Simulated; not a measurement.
# Ge2YRh2, r2SCAN: a self-consistent calculation at fixed positions

Program: an electronic-structure code (development build), plane waves with its own PAW datasets. The cell is a known structure type with other elements put in, at an estimated volume. It was generated, and needn't be a real material.

## Input

Lengths are in Å, energies in eV and positions fractional. Keys for the starting density, mixing and convergence are left out.

```yaml
crystal:
  lattice:
    - [0.0, 4.185763, 0.0]
    - [4.185763, 0.0, 0.0]
    - [2.092881, 2.092881, -4.968491]
  atoms:
    - { symbol: Ge, position: [0.375, 0.375, 0.25] }
    - { symbol: Ge, position: [0.625, 0.625, 0.75] }
    - { symbol: "Y", position: [0.0, 0.0, 0.0] }
    - { symbol: Rh, position: [0.75, 0.25, 0.5] }
    - { symbol: Rh, position: [0.25, 0.75, 0.5] }
kpoints:
  mp_grid: { grid: [5, 5, 4], shift: [0.0, 0.0, 0.0] }
magnetization:
  spin_polarized: false
scf:
  occupations: { method: gaussian, width: 0.275 }
  lower_state_search: "off"
hamiltonian:
  pseudopotentials: { kind: paw }
  xc: r2scan
basis:
  ecutwfc: 500
```

## Result

- Free energy: -25300.8705 eV per cell, -5060.1741 eV per atom (its zero depends on the PAW datasets)
- Energy extrapolated to zero smearing: -25300.8170 eV per cell
- Valence electrons: 73
- k-points at the start of the run: 33
- Spin: not polarised

Electrons near each atom are the smooth valence density's integral over a sphere (radii in Å: Ge 1.40, Y 1.40, Rh 1.40). The spheres may overlap, only waves up to 11 Å⁻¹ are summed, and the values aren't ionic charges.

| Atom | Electrons |
|---|---|
| Ge 1 | 13.51 |
| Ge 2 | 13.51 |
| Y 3 | 8.76 |
| Rh 4 | 16.59 |
| Rh 5 | 16.59 |

Long-wave Fourier components of the smooth valence density, as its integral over the cell times exp(-iG·r), in electrons:

| h k l | d, Å | Re | Im |
|---|---|---|---|
| 0 0 1 | 4.968 | -20.5 | 0.00 |
| 0 1 0 | 3.857 | -8.85 | 0.00 |
| 0 1 1 | 3.857 | -8.85 | 0.00 |
| 1 0 0 | 3.857 | -8.85 | 0.00 |
| 1 0 1 | 3.857 | -8.85 | 0.00 |
| 1 -1 0 | 2.960 | 3.01 | 0.00 |
| 1 1 1 | 2.960 | 3.01 | 0.00 |
| 0 1 -1 | 2.597 | 16.8 | 0.00 |
| 0 1 2 | 2.597 | 16.8 | 0.00 |
| 1 0 2 | 2.597 | 16.8 | 0.00 |
| 1 0 -1 | 2.597 | 16.8 | 0.00 |
| 1 -1 1 | 2.543 | 22.5 | 0.00 |
| 1 1 0 | 2.543 | 22.5 | 0.00 |
| 1 1 2 | 2.543 | 22.5 | 0.00 |

This state isn't known to be the ground state.
